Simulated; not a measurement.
# Bi2Au4, a composed functional: a self-consistent calculation at fixed positions

Program: an electronic-structure code (development build), plane waves with its own PAW datasets. The cell is strained, with displaced atoms. It was generated, and needn't be a real material.

## Input

Lengths are in Å, energies in eV and positions fractional. Keys for the starting density, mixing and convergence are left out.

```yaml
crystal:
  lattice:
    - [-0.024433, 3.998905, 4.010511]
    - [3.976293, 0.002478, 3.983599]
    - [3.960247, 3.955947, 0.018525]
  atoms:
    - { symbol: Bi, position: [0.996268, 0.992782, 0.987399] }
    - { symbol: Bi, position: [0.230811, 0.248664, 0.273155] }
    - { symbol: Au, position: [0.655781, 0.642333, 0.648476] }
    - { symbol: Au, position: [0.196458, 0.582908, 0.586359] }
    - { symbol: Au, position: [0.606596, 0.649543, 0.087744] }
    - { symbol: Au, position: [0.620041, 0.155779, 0.560011] }
kpoints:
  mp_grid: { grid: [4, 4, 4], shift: [0.0, 0.0, 0.5] }
magnetization:
  spin_polarized: false
scf:
  occupations: { method: fermi_dirac, width: 0.0485 }
  lower_state_search: "off"
hamiltonian:
  pseudopotentials: { kind: paw }
  xc: { exchange: b88, correlation: none }
basis:
  ecutwfc: 420
```

## Result

- Free energy: -76832.2899 eV per cell, -12805.3816 eV per atom (its zero depends on the PAW datasets)
- Energy extrapolated to zero smearing: -76832.2813 eV per cell
- Valence electrons: 106
- k-points at the start of the run: 32
- Spin: not polarised

Electrons near each atom are the smooth valence density's integral over a sphere (radii in Å: Bi 1.40, Au 1.40). The spheres may overlap, only waves up to 11 Å⁻¹ are summed, and the values aren't ionic charges.

| Atom | Electrons |
|---|---|
| Bi 1 | 12.75 |
| Bi 2 | 12.76 |
| Au 3 | 18.09 |
| Au 4 | 18.05 |
| Au 5 | 18.12 |
| Au 6 | 18.08 |

Long-wave Fourier components of the smooth valence density, as its integral over the cell times exp(-iG·r), in electrons:

| h k l | d, Å | Re | Im |
|---|---|---|---|
| 1 0 0 | 4.634 | -14.3 | 7.54 |
| 1 1 1 | 4.596 | -1.02 | -19.5 |
| 0 1 0 | 4.592 | -12.2 | 8.66 |
| 0 0 1 | 4.567 | -13.9 | 7.74 |
| 1 1 0 | 3.988 | 0.18 | -0.38 |
| 0 1 1 | 3.980 | -0.85 | 4.52 |
| 1 0 1 | 3.976 | -0.72 | 2.29 |
| 2 1 1 | 2.832 | 16.7 | 19.4 |
| 1 -1 0 | 2.827 | 17.1 | 7.48 |
| 1 0 -1 | 2.820 | 16.2 | 5.31 |
| 1 2 1 | 2.814 | 15.6 | 10.6 |
| 0 1 -1 | 2.800 | 17.1 | 11.9 |
| 1 1 2 | 2.799 | 14.3 | 12.0 |
| 2 1 0 | 2.415 | 21.3 | 11.8 |

This state isn't known to be the ground state.
